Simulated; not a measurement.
# C4N8Hg4, a composed functional: a self-consistent calculation at fixed positions

Program: an electronic-structure code (development build), plane waves with its own PAW datasets. The cell is disordered. It was generated, and needn't be a real material.

## Input

Lengths are in Å, energies in eV and positions fractional. Keys for the starting density, mixing and convergence are left out.

```yaml
crystal:
  lattice:
    - [7.480426, 0.422536, -1.160313]
    - [-1.57515, 5.633741, 0.047024]
    - [0.826353, 0.371235, 6.153427]
  atoms:
    - { symbol: C, position: [0.965734, 0.587219, 0.966823] }
    - { symbol: C, position: [0.802462, 0.854187, 0.220694] }
    - { symbol: C, position: [0.828708, 0.148732, 0.952656] }
    - { symbol: C, position: [0.986364, 0.36049, 0.665929] }
    - { symbol: "N", position: [0.565297, 0.538189, 0.13144] }
    - { symbol: "N", position: [0.49628, 0.33897, 0.765621] }
    - { symbol: "N", position: [0.97508, 0.611923, 0.376812] }
    - { symbol: "N", position: [0.220267, 0.483251, 0.263688] }
    - { symbol: "N", position: [0.457136, 0.772242, 0.362618] }
    - { symbol: "N", position: [0.245314, 0.253429, 0.558927] }
    - { symbol: "N", position: [0.525211, 0.079313, 0.030228] }
    - { symbol: "N", position: [0.072956, 0.969184, 0.765939] }
    - { symbol: Hg, position: [0.324017, 0.697217, 0.83157] }
    - { symbol: Hg, position: [0.730145, 0.747166, 0.654568] }
    - { symbol: Hg, position: [0.181109, 0.007893, 0.188104] }
    - { symbol: Hg, position: [0.67465, 0.225748, 0.417759] }
kpoints:
  mp_grid: { grid: [3, 3, 3], shift: [0.0, 0.0, 0.5] }
magnetization:
  spin_polarized: false
scf:
  occupations: { method: gaussian, width: 0.0226 }
hamiltonian:
  pseudopotentials: { kind: paw }
  xc:
    exchange: { pbe: { weight: 1.0, kappa: 0.953, mu: 0.2721 } }
    correlation: { pbe: 1.0 }
basis:
  ecutwfc: 420
```

## Result

- Free energy: -59679.8088 eV per cell, -3729.9880 eV per atom (its zero depends on the PAW datasets)
- Energy extrapolated to zero smearing: -59679.8073 eV per cell
- Valence electrons: 136
- k-points at the start of the run: 14
- Spin: not polarised

Electrons near each atom are the smooth valence density's integral over a sphere (radii in Å: C 1.06, N 1.02, Hg 1.40). The spheres may overlap, only waves up to 11 Å⁻¹ are summed, and the values aren't ionic charges.

| Atom | Electrons |
|---|---|
| C 1 | 2.93 |
| C 2 | 2.95 |
| C 3 | 2.93 |
| C 4 | 2.94 |
| N 5 | 4.12 |
| N 6 | 4.16 |
| N 7 | 4.19 |
| N 8 | 4.11 |
| N 9 | 4.16 |
| N 10 | 4.14 |
| N 11 | 4.18 |
| N 12 | 4.18 |
| Hg 13 | 18.29 |
| Hg 14 | 18.34 |
| Hg 15 | 18.29 |
| Hg 16 | 18.31 |

Long-wave Fourier components of the smooth valence density, as the integral over the cell of the density times exp(-iG·r), in electrons:

| h k l | d, Å | Re | Im |
|---|---|---|---|
| 1 0 0 | 7.407 | -9.44 | -0.24 |
| 0 0 1 | 6.217 | -6.76 | 1.57 |
| 0 1 0 | 5.713 | 7.28 | 13.2 |
| 1 -1 0 | 5.077 | -0.65 | -5.58 |
| 1 0 -1 | 4.788 | 7.42 | -19.4 |
| 1 0 1 | 4.736 | -2.79 | -29.9 |
| 0 1 1 | 4.264 | -15.2 | -3.72 |
| 0 1 -1 | 4.152 | 25.4 | 23.4 |
| 1 1 0 | 4.120 | 13.0 | -3.78 |
| 1 -1 -1 | 3.994 | 15.8 | -6.41 |
| 1 -1 1 | 3.873 | -18.3 | 6.63 |
| 2 0 0 | 3.703 | -27.1 | -14.6 |
| 2 -1 0 | 3.462 | 9.88 | -6.99 |
| 1 1 1 | 3.455 | 9.59 | -11.6 |

This state isn't known to be the ground state.
